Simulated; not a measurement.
# Cl6Be2, a composed functional: a self-consistent calculation at fixed positions

Program: an electronic-structure code (development build), plane waves with its own PAW datasets. The cell is a known structure type with other elements put in, at an estimated volume. It was generated, and needn't be a real material.

## Input

Lengths are in Å, energies in eV and positions fractional. Keys for the starting density, mixing and convergence are left out.

```yaml
crystal:
  lattice:
    - [6.852646, 0.0, 0.0]
    - [-3.426323, 5.934566, 0.0]
    - [0.0, 0.0, 3.911819]
  atoms:
    - { symbol: Cl, position: [0.3877, 0.3019, 0.25] }
    - { symbol: Cl, position: [0.0858, 0.3877, 0.75] }
    - { symbol: Cl, position: [0.6981, 0.0858, 0.25] }
    - { symbol: Cl, position: [0.6123, 0.6981, 0.75] }
    - { symbol: Cl, position: [0.9142, 0.6123, 0.25] }
    - { symbol: Cl, position: [0.3019, 0.9142, 0.75] }
    - { symbol: Be, position: [0.3333, 0.6667, 0.25] }
    - { symbol: Be, position: [0.6666, 0.3333, 0.75] }
kpoints:
  mp_grid: { grid: [2, 2, 3], shift: [0, 0, 0] }
magnetization:
  spin_polarized: false
scf:
  occupations: { method: fermi_dirac }
hamiltonian:
  pseudopotentials: { kind: paw }
  xc: { exchange: pbesol, correlation: pbesol, exx: { coeff: 0.254 } }
basis:
  ecutwfc: 420
```

## Result

The hybrid ran on the mesh above. Its free energy and density were then corrected to a 3×3×5 mesh, by adding the change that a PBEsol run showed between the two meshes.

- Free energy: -6584.3008 eV per cell, -823.0376 eV per atom (its zero depends on the PAW datasets)
- Valence electrons: 46
- k-points at the start of the run: 8
- Spin: not polarised

Electrons near each atom are the smooth valence density's integral over a sphere (radii in Å: Cl 1.28, Be 1.31). The spheres may overlap, only waves up to 11 Å⁻¹ are summed, and the values aren't ionic charges.

| Atom | Electrons |
|---|---|
| Cl 1 | 6.07 |
| Cl 2 | 6.07 |
| Cl 3 | 6.07 |
| Cl 4 | 6.07 |
| Cl 5 | 6.07 |
| Cl 6 | 6.07 |
| Be 7 | 0.94 |
| Be 8 | 0.94 |

Long-wave Fourier components of the smooth valence density, as its integral over the cell times exp(-iG·r), in electrons:

| h k l | d, Å | Re | Im |
|---|---|---|---|
| 0 1 0 | 5.935 | -3.74 | 0.00 |
| 1 0 0 | 5.935 | -3.75 | 0.00 |
| 1 -1 0 | 5.935 | -3.74 | 0.00 |
| 1 1 0 | 3.426 | -8.45 | 0.00 |
| 1 -2 0 | 3.426 | -8.45 | 0.00 |
| 2 -1 0 | 3.426 | -8.45 | 0.00 |
| 0 1 1 | 3.266 | -5.71 | 0.00 |
| 0 1 -1 | 3.266 | 5.71 | 0.00 |
| 1 0 1 | 3.266 | 5.71 | 0.00 |
| 1 0 -1 | 3.266 | -5.71 | 0.00 |
| 1 -1 1 | 3.266 | -5.70 | 0.00 |
| 1 -1 -1 | 3.266 | 5.70 | 0.00 |
| 0 2 0 | 2.967 | -1.22 | 0.00 |
| 2 0 0 | 2.967 | -1.21 | 0.00 |

This state isn't known to be the ground state.
